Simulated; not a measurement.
# Al2HgSe4, PBE: a self-consistent calculation at fixed positions

Program: an electronic-structure code (development build), plane waves with its own PAW datasets. The cell is strained, with displaced atoms. It was generated, and needn't be a real material.

## Input

Lengths are in Å, energies in eV and positions fractional. Keys for the starting density, mixing and convergence are left out.

```yaml
crystal:
  lattice:
    - [-0.001398, 5.793744, -0.029709]
    - [5.849781, -0.001398, -0.013129]
    - [2.936543, 2.924123, -5.44302]
  atoms:
    - { symbol: Al, position: [0.726317, 0.189996, 0.509465] }
    - { symbol: Hg, position: [0.967226, 0.930155, 0.029207] }
    - { symbol: Se, position: [0.400317, 0.41269, 0.691158] }
    - { symbol: Se, position: [0.662077, 0.13431, 0.233375] }
    - { symbol: Se, position: [0.90076, 0.883803, 0.745745] }
    - { symbol: Se, position: [0.160028, 0.613452, 0.279578] }
    - { symbol: Al, position: [0.525201, 0.550813, 0.987635] }
kpoints:
  mp_grid: { grid: [4, 4, 4], shift: [0.0, 0.5, 0.5] }
magnetization:
  spin_polarized: false
scf:
  occupations: { method: cold, width: 0.1779 }
  lower_state_search: "off"
hamiltonian:
  pseudopotentials: { kind: paw }
  xc: pbe
basis:
  ecutwfc: 420
```

## Result

- Free energy: -36767.1912 eV per cell, -5252.4559 eV per atom (its zero depends on the PAW datasets)
- Energy extrapolated to zero smearing: -36767.1912 eV per cell
- Valence electrons: 90
- k-points at the start of the run: 32
- Spin: not polarised

Electrons near each atom are the smooth valence density's integral over a sphere (radii in Å: Al 1.40, Hg 1.40, Se 1.40). The spheres may overlap, only waves up to 11 Å⁻¹ are summed, and the values aren't ionic charges.

| Atom | Electrons |
|---|---|
| Al 1 | 2.19 |
| Hg 2 | 18.87 |
| Se 3 | 14.92 |
| Se 4 | 15.24 |
| Se 5 | 15.40 |
| Se 6 | 15.04 |
| Al 7 | 2.05 |

Long-wave Fourier components of the smooth valence density, as its integral over the cell times exp(-iG·r), in electrons:

| h k l | d, Å | Re | Im |
|---|---|---|---|
| 0 0 1 | 5.421 | 10.1 | -3.53 |
| 0 1 1 | 5.158 | 17.2 | 6.09 |
| 0 1 0 | 5.139 | 11.4 | 6.80 |
| 1 0 1 | 5.132 | 16.6 | 5.69 |
| 1 0 0 | 5.088 | 14.6 | 5.19 |
| 1 -1 0 | 4.117 | 15.4 | 2.46 |
| 1 1 1 | 4.115 | 12.8 | 2.02 |
| 1 1 2 | 3.295 | 9.40 | -40.2 |
| 1 -1 1 | 3.285 | 15.6 | 38.3 |
| 1 -1 -1 | 3.272 | 5.26 | -45.6 |
| 1 1 0 | 3.261 | 23.5 | 52.1 |
| 0 1 2 | 3.081 | 3.90 | 0.36 |
| 1 0 2 | 3.081 | 11.1 | 5.01 |
| 0 1 -1 | 3.068 | 18.3 | 7.33 |

This state isn't known to be the ground state.
